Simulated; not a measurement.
# Bi4Ce2Au2, a composed functional: a self-consistent calculation at fixed positions

Program: an electronic-structure code (development build), plane waves with its own PAW datasets. The cell is strained, with displaced atoms. It was generated, and needn't be a real material.

## Input

Lengths are in Å, energies in eV and positions fractional. Keys for the starting density, mixing and convergence are left out.

```yaml
crystal:
  lattice:
    - [4.521194, 0.008824, -0.009959]
    - [0.008824, 4.508666, 0.034643]
    - [-0.021385, 0.074387, 9.764824]
  atoms:
    - { symbol: Bi, position: [0.249934, 0.261752, 0.822717] }
    - { symbol: Bi, position: [0.755513, 0.753416, 0.185223] }
    - { symbol: Ce, position: [0.75961, 0.741491, 0.759119] }
    - { symbol: Ce, position: [0.237895, 0.24909, 0.238556] }
    - { symbol: Bi, position: [0.755731, 0.25251, 0.491777] }
    - { symbol: Bi, position: [0.24086, 0.764574, 0.496977] }
    - { symbol: Au, position: [0.748588, 0.245439, 0.005952] }
    - { symbol: Au, position: [0.261633, 0.757012, 0.000397] }
kpoints:
  mp_grid: { grid: [4, 4, 2], shift: [0.0, 0.0, 0.5] }
magnetization:
  spin_polarized: false
scf:
  occupations: { method: fermi_dirac, width: 0.0211 }
  lower_state_search: standard
hamiltonian:
  pseudopotentials: { kind: paw }
  xc: { exchange: r2scan, correlation: pbe }
basis:
  ecutwfc: 500
```

## Result

- Free energy: -89142.5543 eV per cell, -11142.8193 eV per atom (its zero depends on the PAW datasets)
- Energy extrapolated to zero smearing: -89142.5447 eV per cell
- Valence electrons: 122
- k-points at the start of the run: 16
- Spin: not polarised

Electrons near each atom are the smooth valence density's integral over a sphere (radii in Å: Bi 1.40, Ce 1.40, Au 1.40). The spheres may overlap, only waves up to 11 Å⁻¹ are summed, and the values aren't ionic charges.

| Atom | Electrons |
|---|---|
| Bi 1 | 13.03 |
| Bi 2 | 13.03 |
| Ce 3 | 9.32 |
| Ce 4 | 9.35 |
| Bi 5 | 12.94 |
| Bi 6 | 12.94 |
| Au 7 | 17.99 |
| Au 8 | 17.99 |

Long-wave Fourier components of the smooth valence density, as its integral over the cell times exp(-iG·r), in electrons:

| h k l | d, Å | Re | Im |
|---|---|---|---|
| 0 0 1 | 9.764 | 21.3 | -1.99 |
| 0 0 2 | 4.882 | 23.4 | 0.87 |
| 1 0 0 | 4.521 | 1.22 | 0.03 |
| 0 1 0 | 4.508 | 0.99 | -0.06 |
| 0 1 1 | 4.117 | 4.26 | -1.87 |
| 1 0 -1 | 4.110 | -7.95 | -0.07 |
| 1 0 1 | 4.096 | 4.07 | -1.00 |
| 0 1 -1 | 4.069 | -4.29 | 0.82 |
| 0 1 2 | 3.338 | 13.8 | -1.35 |
| 1 0 -2 | 3.325 | -13.5 | -0.53 |
| 1 0 2 | 3.310 | 11.1 | -0.89 |
| 0 1 -2 | 3.287 | -9.40 | 0.05 |
| 0 0 3 | 3.255 | -10.5 | -2.11 |
| 1 1 0 | 3.199 | 14.9 | -1.02 |

This state isn't known to be the ground state.
